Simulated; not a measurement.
# Ta4O10, r2SCAN: a self-consistent calculation at fixed positions

Program: an electronic-structure code (development build), plane waves with its own PAW datasets. The cell is strained, with displaced atoms. It was generated, and needn't be a real material.

## Input

Lengths are in Å, energies in eV and positions fractional. Keys for the starting density, mixing and convergence are left out.

```yaml
crystal:
  lattice:
    - [6.29922564, 2.3839582, 0.00728329]
    - [6.29698113, -2.37804586, -0.02834526]
    - [1.35063211, -0.03869461, -5.239516]
  atoms:
    - { symbol: Ta, position: [0.38444584, 0.89348297, 0.7342473] }
    - { symbol: Ta, position: [0.10348769, 0.61718505, 0.7669561] }
    - { symbol: Ta, position: [0.61216453, 0.11123426, 0.25939641] }
    - { symbol: Ta, position: [0.89504619, 0.38747009, 0.23221771] }
    - { symbol: O, position: [0.10524049, 0.89481829, 0.7478639] }
    - { symbol: O, position: [0.89367434, 0.1034911, 0.25054225] }
    - { symbol: O, position: [0.44167, 0.33510825, 0.02008795] }
    - { symbol: O, position: [0.65886478, 0.55815677, 0.49110846] }
    - { symbol: O, position: [0.56394722, 0.65855923, 0.9891185] }
    - { symbol: O, position: [0.3490358, 0.42991973, 0.50799846] }
    - { symbol: O, position: [0.7184477, 0.87232232, 0.64721672] }
    - { symbol: O, position: [0.12979873, 0.27394339, 0.85294724] }
    - { symbol: O, position: [0.26644815, 0.13529592, 0.3539541] }
    - { symbol: O, position: [0.86331951, 0.72894831, 0.14935314] }
kpoints:
  mp_grid: { grid: [4, 4, 4], shift: [0.5, 0.0, 0.0] }
magnetization:
  spin_polarized: false
scf:
  occupations: { method: fermi_dirac }
  lower_state_search: "off"
hamiltonian:
  pseudopotentials: { kind: paw }
  xc: r2scan
basis:
  ecutwfc: 500
```

## Result

- Free energy: -45476.2182 eV per cell, -3248.3013 eV per atom (its zero depends on the PAW datasets)
- Energy extrapolated to zero smearing: -45476.2182 eV per cell
- Valence electrons: 112
- k-points at the start of the run: 32
- Spin: not polarised

Electrons near each atom are the smooth valence density's integral over a sphere (radii in Å: Ta 1.40, O 0.95). The spheres may overlap, only waves up to 11 Å⁻¹ are summed, and the values aren't ionic charges.

| Atom | Electrons |
|---|---|
| Ta 1 | 12.75 |
| Ta 2 | 12.42 |
| Ta 3 | 13.25 |
| Ta 4 | 12.69 |
| O 5 | 5.93 |
| O 6 | 5.92 |
| O 7 | 6.21 |
| O 8 | 6.00 |
| O 9 | 6.06 |
| O 10 | 5.96 |
| O 11 | 5.89 |
| O 12 | 5.89 |
| O 13 | 5.92 |
| O 14 | 5.90 |

Long-wave Fourier components of the smooth valence density, as its integral over the cell times exp(-iG·r), in electrons:

| h k l | d, Å | Re | Im |
|---|---|---|---|
| 1 1 0 | 6.096 | -11.0 | -0.17 |
| 0 0 1 | 5.237 | 0.30 | -0.45 |
| 1 1 1 | 4.582 | 0.31 | 0.26 |
| 1 0 0 | 4.442 | -1.24 | 0.40 |
| 0 1 0 | 4.428 | -0.76 | -0.61 |
| 0 1 1 | 3.572 | -27.3 | 0.60 |
| 1 1 -1 | 3.555 | -1.07 | 0.24 |
| 1 0 1 | 3.525 | 26.6 | 0.60 |
| 1 0 -1 | 3.265 | -18.6 | 0.22 |
| 0 1 -1 | 3.219 | 19.3 | -0.29 |
| 2 1 0 | 3.098 | 1.71 | -0.71 |
| 1 2 0 | 3.084 | 2.98 | 0.43 |
| 2 2 0 | 3.048 | -25.4 | 0.50 |
| 2 2 1 | 2.980 | 0.22 | 0.48 |

This state isn't known to be the ground state.
